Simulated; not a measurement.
# Pb2Pd2O4, r2SCAN0: a self-consistent calculation at fixed positions

Program: an electronic-structure code (development build), plane waves with its own PAW datasets. The cell is strained, with displaced atoms. It was generated, and needn't be a real material.

## Input

Lengths are in Å, energies in eV and positions fractional. Keys for the starting density, mixing and convergence are left out.

```yaml
crystal:
  lattice:
    - [-0.089008, -0.021824, 4.410881]
    - [4.637287, -2.747645, 2.127888]
    - [4.590532, 2.512551, -2.308579]
  atoms:
    - { symbol: Pb, position: [0.022449, 0.748729, 0.255609] }
    - { symbol: Pb, position: [0.958647, 0.254982, 0.764944] }
    - { symbol: Pd, position: [0.503272, 0.009446, 0.512383] }
    - { symbol: Pd, position: [0.548901, 0.484274, 0.97875] }
    - { symbol: O, position: [0.038819, 0.332, 0.365885] }
    - { symbol: O, position: [0.495341, 0.134831, 0.144041] }
    - { symbol: O, position: [0.982196, 0.655253, 0.654378] }
    - { symbol: O, position: [0.482269, 0.849708, 0.836233] }
kpoints:
  mp_grid: { grid: [3, 2, 2], shift: [0, 0, 0] }
magnetization:
  spin_polarized: false
scf:
  occupations: { method: fermi_dirac }
hamiltonian:
  pseudopotentials: { kind: paw }
  xc: r2scan0
basis:
  ecutwfc: 500
```

## Result

The hybrid ran on the mesh above. Its free energy and density were then corrected to a 5×4×4 mesh, by adding the change that an r2SCAN run showed between the two meshes.

- Free energy: -40073.6249 eV per cell, -5009.2031 eV per atom (its zero depends on the PAW datasets)
- Valence electrons: 88
- k-points at the start of the run: 8
- Spin: not polarised

Electrons near each atom are the smooth valence density's integral over a sphere (radii in Å: Pb 1.40, Pd 1.40, O 0.95). The spheres may overlap, only waves up to 11 Å⁻¹ are summed, and the values aren't ionic charges.

| Atom | Electrons |
|---|---|
| Pb 1 | 12.08 |
| Pb 2 | 12.13 |
| Pd 3 | 18.24 |
| Pd 4 | 17.87 |
| O 5 | 5.86 |
| O 6 | 5.80 |
| O 7 | 5.80 |
| O 8 | 5.86 |

Long-wave Fourier components of the smooth valence density, as the integral over the cell of the density times exp(-iG·r), in electrons:

| h k l | d, Å | Re | Im |
|---|---|---|---|
| 0 1 0 | 4.655 | 0.69 | -2.23 |
| 0 1 1 | 4.606 | -15.0 | -3.20 |
| 0 0 1 | 4.452 | -0.05 | 3.83 |
| 1 0 -1 | 4.040 | -5.15 | 7.20 |
| 1 1 0 | 3.916 | -9.45 | -2.09 |
| 1 1 -1 | 3.390 | 8.21 | -6.29 |
| 1 0 0 | 3.353 | -8.39 | 3.76 |
| 1 -1 -1 | 2.797 | 31.3 | -2.43 |
| 1 2 0 | 2.734 | -34.8 | 2.48 |
| 1 0 -2 | 2.727 | -33.1 | 1.55 |
| 0 2 1 | 2.710 | -0.72 | 4.56 |
| 1 1 1 | 2.632 | 34.5 | -1.96 |
| 0 1 -1 | 2.616 | -17.4 | 0.25 |
| 0 1 2 | 2.591 | 1.46 | -7.98 |

This state isn't known to be the ground state.
